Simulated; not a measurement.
# InLu3NAl2Ag4Sc2, a composed functional: a self-consistent calculation at fixed positions

Program: an electronic-structure code (development build), plane waves with its own PAW datasets. The cell is a stack of two films. It was generated, and needn't be a real material.

## Input

Lengths are in Å, energies in eV and positions fractional. Keys for the starting density, mixing and convergence are left out.

```yaml
crystal:
  lattice:
    - [4.670493, -0.007352, 0.007774]
    - [0.007352, -4.67466, -0.004448]
    - [0.019348, 0.011069, 11.681123]
  atoms:
    - { symbol: In, position: [0.680988, 0.85557, 0.30336] }
    - { symbol: Lu, position: [0.710011, 0.332352, 0.111881] }
    - { symbol: Lu, position: [0.222562, 0.329772, 0.298857] }
    - { symbol: Lu, position: [0.195444, 0.824447, 0.108086] }
    - { symbol: "N", position: [0.244447, 0.335153, 0.105618] }
    - { symbol: Al, position: [0.233368, 0.38138, 0.629997] }
    - { symbol: Al, position: [0.810486, 0.911088, 0.934098] }
    - { symbol: Ag, position: [0.268396, 0.86721, 0.497331] }
    - { symbol: Ag, position: [0.739518, 0.34813, 0.775169] }
    - { symbol: Ag, position: [0.74427, 0.372283, 0.506623] }
    - { symbol: Ag, position: [0.270818, 0.849125, 0.780901] }
    - { symbol: Sc, position: [0.769187, 0.882801, 0.623262] }
    - { symbol: Sc, position: [0.281344, 0.364946, 0.923248] }
kpoints:
  mp_grid: { grid: [4, 4, 2], shift: [0.5, 0.5, 0.0] }
magnetization:
  spin_polarized: false
scf:
  occupations: { method: fermi_dirac }
  lower_state_search: "off"
hamiltonian:
  pseudopotentials: { kind: paw }
  xc: { exchange: r2scan, correlation: pbesol }
basis:
  ecutwfc: 500
```

## Result

- Free energy: -86102.1703 eV per cell, -6623.2439 eV per atom (its zero depends on the PAW datasets)
- Energy extrapolated to zero smearing: -86102.1036 eV per cell
- Valence electrons: 197
- k-points at the start of the run: 16
- Spin: not polarised

Electrons near each atom are the smooth valence density's integral over a sphere (radii in Å: In 1.40, Lu 1.40, N 1.02, Al 1.40, Ag 1.40, Sc 1.40). The spheres may overlap, only waves up to 11 Å⁻¹ are summed, and the values aren't ionic charges.

| Atom | Electrons |
|---|---|
| In 1 | 11.55 |
| Lu 2 | 23.09 |
| Lu 3 | 22.90 |
| Lu 4 | 23.05 |
| N 5 | 5.04 |
| Al 6 | 2.00 |
| Al 7 | 2.07 |
| Ag 8 | 18.16 |
| Ag 9 | 18.17 |
| Ag 10 | 18.17 |
| Ag 11 | 18.15 |
| Sc 12 | 9.53 |
| Sc 13 | 9.62 |

Long-wave Fourier components of the smooth valence density, as its integral over the cell times exp(-iG·r), in electrons:

| h k l | d, Å | Re | Im |
|---|---|---|---|
| 0 0 1 | 11.681 | 1.79 | -16.7 |
| 0 0 2 | 5.840 | -8.65 | -19.7 |
| 0 1 0 | 4.675 | -6.23 | -14.1 |
| 1 0 0 | 4.670 | -4.08 | -14.8 |
| 0 1 -1 | 4.343 | 3.97 | -13.7 |
| 1 0 1 | 4.342 | -13.1 | -14.5 |
| 0 1 1 | 4.337 | -19.5 | -0.73 |
| 1 0 -1 | 4.332 | 17.1 | -8.02 |
| 0 0 3 | 3.894 | -33.9 | -30.5 |
| 1 0 2 | 3.654 | 17.5 | -1.39 |
| 0 1 -2 | 3.653 | -7.73 | 11.5 |
| 0 1 2 | 3.646 | 9.39 | 0.98 |
| 1 0 -2 | 3.642 | -15.8 | 8.74 |
| 1 1 0 | 3.309 | 38.8 | -20.9 |

This state isn't known to be the ground state.
